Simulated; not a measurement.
# Cl4Bi2Ag2S2, PBE with spin-orbit coupling: a self-consistent calculation at fixed positions

Program: an electronic-structure code (development build), plane waves with its own PAW datasets. The cell matches entry 1509234 of the Crystallography Open Database, at 1.039 times its volume per atom.

## Input

Lengths are in Å, energies in eV and positions fractional. Keys for the starting density, mixing and convergence are left out.

```yaml
crystal:
  lattice:
    - [4.022315, 0.0, 0.0]
    - [2.011158, -6.944597, 0.0]
    - [0.0, 0.0, -8.938028]
  atoms:
    - { symbol: Cl, position: [0.34378, 0.31244, 0.43785] }
    - { symbol: Cl, position: [0.65622, 0.68756, 0.93785] }
    - { symbol: Cl, position: [0.65622, 0.68756, 0.56215] }
    - { symbol: Cl, position: [0.34378, 0.31244, 0.06215] }
    - { symbol: Bi, position: [0.29152, 0.41696, 0.75] }
    - { symbol: Bi, position: [0.70848, 0.58304, 0.25] }
    - { symbol: Ag, position: [0.0, 0.0, 0.5] }
    - { symbol: Ag, position: [0.0, 0.0, 0.0] }
    - { symbol: S, position: [0.91903, 0.16194, 0.75] }
    - { symbol: S, position: [0.08097, 0.83806, 0.25] }
kpoints:
  mp_grid: { grid: [5, 3, 2], shift: [0.5, 0.5, 0.0] }
magnetization:
  noncollinear: true
  spin_orbit: true
scf:
  occupations: { method: fermi_dirac }
hamiltonian:
  pseudopotentials: { kind: paw_fr }
  xc: pbe
basis:
  ecutwfc: 420
```

## Result

- Free energy: -46190.2577 eV per cell, -4619.0258 eV per atom (its zero depends on the PAW datasets)
- Energy extrapolated to zero smearing: -46190.2554 eV per cell
- Valence electrons: 108
- k-points at the start of the run: 16
- Spin: spinor wavefunctions, with every site's spin moment under 0.01 μB

Electrons near each atom are the smooth valence density's integral over a sphere (radii in Å: Cl 1.28, Bi 1.40, Ag 1.40, S 1.32). The spheres may overlap, only waves up to 11 Å⁻¹ are summed, and the values aren't ionic charges.

| Atom | Electrons |
|---|---|
| Cl 1 | 6.16 |
| Cl 2 | 6.16 |
| Cl 3 | 6.16 |
| Cl 4 | 6.16 |
| Bi 5 | 12.59 |
| Bi 6 | 12.59 |
| Ag 7 | 17.93 |
| Ag 8 | 17.93 |
| S 9 | 5.31 |
| S 10 | 5.31 |

Long-wave Fourier components of the smooth valence density, as its integral over the cell times exp(-iG·r), in electrons:

| h k l | d, Å | Re | Im |
|---|---|---|---|
| 0 1 0 | 6.945 | 8.48 | 0.00 |
| 0 1 1 | 5.484 | 11.7 | 0.00 |
| 0 1 -1 | 5.484 | -11.7 | 0.00 |
| 0 0 2 | 4.469 | 16.2 | 0.00 |
| 1 0 0 | 3.864 | 20.4 | 0.00 |
| 1 1 0 | 3.864 | 20.4 | 0.00 |
| 0 1 2 | 3.758 | 36.8 | 0.00 |
| 0 1 -2 | 3.758 | 36.8 | 0.00 |
| 1 0 1 | 3.546 | 8.92 | 0.00 |
| 1 0 -1 | 3.546 | -8.92 | 0.00 |
| 1 1 1 | 3.546 | -8.92 | 0.00 |
| 1 1 -1 | 3.546 | 8.92 | 0.00 |
| 0 2 0 | 3.472 | 21.9 | 0.00 |
| 0 2 1 | 3.237 | -5.18 | 0.00 |

This state isn't known to be the ground state.
